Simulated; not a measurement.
# Ni3Fe, PBE: a self-consistent calculation at fixed positions

Program: an electronic-structure code (development build), plane waves with its own PAW datasets. The cell is a known structure type with other elements put in, at an estimated volume, with no exact symmetry. It was generated, and needn't be a real material.

## Input

Lengths are in Å, energies in eV and positions fractional. Keys for the starting density, mixing and convergence are left out.

```yaml
crystal:
  lattice:
    - [0.12653281, 2.83822734, 2.67607317]
    - [2.694944, 0.04806285, 2.74310245]
    - [2.764446, 2.7479765, -0.03077682]
  atoms:
    - { symbol: Ni, position: [0.997776019, 0.991985844, 0.976728442], spin: 1.17, spin_axis: [0.0, 0.0, 1.0] }
    - { symbol: Ni, position: [0.232008088, 0.253628483, 0.243242587], spin: 1.17, spin_axis: [0.86603, 0.0, -0.5] }
    - { symbol: Fe, position: [0.490853249, 0.499240711, 0.48937604], spin: 2.34, spin_axis: [-0.86603, 0.0, -0.5] }
    - { symbol: Ni, position: [0.762828058, 0.739732379, 0.759399051], spin: 1.17, spin_axis: [0.0, 0.0, 1.0] }
kpoints:
  mp_grid: { grid: [6, 6, 6], shift: [0.5, 0.5, 0.5] }
magnetization:
  noncollinear: true
  spin_orbit: false
scf:
  occupations: { method: fermi_dirac, width: 0.1444 }
hamiltonian:
  pseudopotentials: { kind: paw }
  xc: pbe
basis:
  ecutwfc: 420
```

## Result

The moments were held by a constraint that the input above leaves out: spin_locking {"lock_directions": true}.

- Free energy: -21998.9978 eV per cell, -5499.7495 eV per atom (its zero depends on the PAW datasets)
- Energy extrapolated to zero smearing: -21998.8052 eV per cell
- Valence electrons: 70
- k-points at the start of the run: 108
- Spin: spinor wavefunctions
- Total spin moment of the cell: about (-2.2, 0.0, -1.2) μB

Electrons near each atom are the smooth valence density's integral over a sphere (radii in Å: Ni 1.38, Fe 1.40). The spheres may overlap, only waves up to 11 Å⁻¹ are summed, and the values aren't ionic charges. The spin moments are the program's own, under a smooth weight round each atom that overlaps its neighbours', so an atom can show some of a neighbour's spin and they needn't add up to the total.

| Atom | Electrons | Spin moment (x, y, z), μB |
|---|---|---|
| Ni 1 | 18.26 | 0.00, 0.00, 0.00 |
| Ni 2 | 18.31 | -0.05, 0.00, -0.03 |
| Fe 3 | 16.18 | -2.07, 0.00, -1.20 |
| Ni 4 | 18.34 | -0.05, 0.00, -0.03 |

Long-wave Fourier components of the smooth valence density, as its integral over the cell times exp(-iG·r), in electrons:

| h k l | d, Å | Re | Im |
|---|---|---|---|
| 1 1 1 | 3.196 | -0.92 | 1.33 |
| 0 0 1 | 3.143 | 3.50 | 1.24 |
| 0 1 0 | 3.122 | 0.98 | 0.62 |
| 1 0 0 | 3.102 | 4.91 | -0.43 |
| 1 0 1 | 2.770 | -2.15 | 3.24 |
| 1 1 0 | 2.725 | -2.18 | 0.55 |
| 0 1 1 | 2.665 | -2.46 | 2.95 |
| 2 1 1 | 1.950 | 38.0 | 4.68 |
| 1 1 2 | 1.947 | 37.7 | 5.56 |
| 0 1 -1 | 1.935 | 38.4 | -0.88 |
| 1 2 1 | 1.922 | 37.8 | 4.67 |
| 1 -1 0 | 1.895 | 37.5 | -0.04 |
| 1 0 -1 | 1.890 | 37.5 | -0.90 |
| 2 1 2 | 1.681 | 6.01 | 1.65 |
